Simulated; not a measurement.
# Ti4Ge4Er4, PBE: a self-consistent calculation at fixed positions

Program: an electronic-structure code (development build), plane waves with its own PAW datasets. The cell is strained, with displaced atoms. It was generated, and needn't be a real material.

## Input

Lengths are in Å, energies in eV and positions fractional. Keys for the starting density, mixing and convergence are left out.

```yaml
crystal:
  lattice:
    - [7.922969, 0.040005, -0.065107]
    - [0.020002, 3.913505, 0.012037]
    - [-0.061223, 0.022637, 7.456014]
  atoms:
    - { symbol: Ti, position: [0.375087, 0.210513, 0.017969] }
    - { symbol: Ti, position: [0.881085, 0.225145, 0.990899] }
    - { symbol: Ti, position: [0.134148, 0.768082, 0.014131] }
    - { symbol: Ti, position: [0.642216, 0.76986, 0.978505] }
    - { symbol: Ge, position: [0.127975, 0.240459, 0.235774] }
    - { symbol: Ge, position: [0.638801, 0.243469, 0.22688] }
    - { symbol: Ge, position: [0.357062, 0.766852, 0.755016] }
    - { symbol: Ge, position: [0.850152, 0.776265, 0.743151] }
    - { symbol: Er, position: [0.115524, 0.277043, 0.637597] }
    - { symbol: Er, position: [0.634745, 0.261837, 0.61471] }
    - { symbol: Er, position: [0.399971, 0.713187, 0.329584] }
    - { symbol: Er, position: [0.877542, 0.748495, 0.299576] }
kpoints:
  mp_grid: { grid: [3, 5, 3], shift: [0.5, 0.0, 0.5] }
magnetization:
  spin_polarized: false
scf:
  occupations: { method: fermi_dirac }
  lower_state_search: "off"
hamiltonian:
  pseudopotentials: { kind: paw }
  xc: pbe
basis:
  ecutwfc: 420
```

## Result

- Free energy: -75528.2513 eV per cell, -6294.0209 eV per atom (its zero depends on the PAW datasets)
- Energy extrapolated to zero smearing: -75527.1116 eV per cell
- Valence electrons: 192
- k-points at the start of the run: 23
- Spin: not polarised

Electrons near each atom are the smooth valence density's integral over a sphere (radii in Å: Ti 1.40, Ge 1.40, Er 1.40). The spheres may overlap, only waves up to 11 Å⁻¹ are summed, and the values aren't ionic charges.

| Atom | Electrons |
|---|---|
| Ti 1 | 11.10 |
| Ti 2 | 11.16 |
| Ti 3 | 11.16 |
| Ti 4 | 11.12 |
| Ge 5 | 13.39 |
| Ge 6 | 13.43 |
| Ge 7 | 13.15 |
| Ge 8 | 13.33 |
| Er 9 | 20.03 |
| Er 10 | 20.12 |
| Er 11 | 20.15 |
| Er 12 | 20.20 |

Long-wave Fourier components of the smooth valence density, as its integral over the cell times exp(-iG·r), in electrons:

| h k l | d, Å | Re | Im |
|---|---|---|---|
| 1 0 0 | 7.922 | 0.83 | 4.98 |
| 0 0 1 | 7.455 | 2.22 | -8.24 |
| 1 0 -1 | 5.474 | 2.98 | -2.98 |
| 1 0 1 | 5.385 | 3.42 | 0.34 |
| 2 0 0 | 3.961 | -4.92 | -0.96 |
| 0 1 0 | 3.913 | 1.71 | -0.04 |
| 0 0 2 | 3.728 | -32.5 | -14.7 |
| 1 1 0 | 3.523 | 1.05 | -0.35 |
| 2 0 -1 | 3.522 | -15.3 | 16.0 |
| 1 -1 0 | 3.494 | 2.19 | 6.15 |
| 2 0 1 | 3.474 | 6.04 | -0.50 |
| 0 1 1 | 3.474 | 18.3 | 9.63 |
| 0 1 -1 | 3.456 | 1.20 | 5.18 |
| 1 0 -2 | 3.394 | -5.35 | 4.80 |

This state isn't known to be the ground state.
